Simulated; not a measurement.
# TiF6Sc, HSE06: a self-consistent calculation at fixed positions

Program: an electronic-structure code (development build), plane waves with its own PAW datasets. The cell is a known structure type with other elements put in, then strained and with its atoms displaced. It was generated, and needn't be a real material.

## Input

Lengths are in Å, energies in eV and positions fractional. Keys for the starting density, mixing and convergence are left out.

```yaml
crystal:
  lattice:
    - [-0.006544, 4.090544, 4.106197]
    - [4.15466, 0.014508, 4.085144]
    - [4.217078, 4.13191, -0.047909]
  atoms:
    - { symbol: Ti, position: [0.490995, 0.504277, 0.529225] }
    - { symbol: F, position: [0.283454, 0.256725, 0.739849] }
    - { symbol: F, position: [0.752411, 0.80073, 0.242645] }
    - { symbol: F, position: [0.727876, 0.249938, 0.207667] }
    - { symbol: F, position: [0.214897, 0.791999, 0.781541] }
    - { symbol: F, position: [0.298833, 0.730376, 0.225449] }
    - { symbol: F, position: [0.788932, 0.215564, 0.741234] }
    - { symbol: Sc, position: [0.066501, 0.990835, 0.995642] }
kpoints:
  mp_grid: { grid: [2, 2, 2], shift: [0, 0, 0] }
magnetization:
  spin_polarized: false
scf:
  occupations: { method: fermi_dirac }
hamiltonian:
  pseudopotentials: { kind: paw }
  xc: hse06
basis:
  ecutwfc: 420
```

## Result

The hybrid ran on the mesh above. Its free energy and density were then corrected to a 4×4×4 mesh, by adding the change that a PBE run showed between the two meshes.

- Free energy: -9493.8965 eV per cell, -1186.7371 eV per atom (its zero depends on the PAW datasets)
- Valence electrons: 65
- k-points at the start of the run: 8
- Spin: not polarised

Electrons near each atom are the smooth valence density's integral over a sphere (radii in Å: Ti 1.40, F 0.96, Sc 1.40). The spheres may overlap, only waves up to 11 Å⁻¹ are summed, and the values aren't ionic charges.

| Atom | Electrons |
|---|---|
| Ti 1 | 10.62 |
| F 2 | 6.81 |
| F 3 | 6.72 |
| F 4 | 6.72 |
| F 5 | 6.83 |
| F 6 | 6.79 |
| F 7 | 6.73 |
| Sc 8 | 10.49 |

Long-wave Fourier components of the smooth valence density, as its integral over the cell times exp(-iG·r), in electrons:

| h k l | d, Å | Re | Im |
|---|---|---|---|
| 0 0 1 | 4.835 | 2.74 | 1.91 |
| 1 0 0 | 4.771 | -2.71 | -3.18 |
| 1 1 1 | 4.761 | 3.18 | -1.01 |
| 0 1 0 | 4.740 | 3.10 | 0.22 |
| 0 1 1 | 4.188 | 28.7 | 1.89 |
| 1 1 0 | 4.119 | 28.5 | 0.54 |
| 1 0 1 | 4.104 | 27.5 | 0.11 |
| 1 0 -1 | 2.961 | 1.21 | -4.73 |
| 1 1 2 | 2.951 | 2.98 | -8.41 |
| 0 1 -1 | 2.917 | 2.37 | 1.36 |
| 1 2 1 | 2.913 | 3.80 | 3.78 |
| 1 -1 0 | 2.912 | 2.72 | -0.11 |
| 2 1 1 | 2.898 | 0.64 | 4.58 |
| 0 1 2 | 2.540 | -7.06 | 3.66 |

This state isn't known to be the ground state.
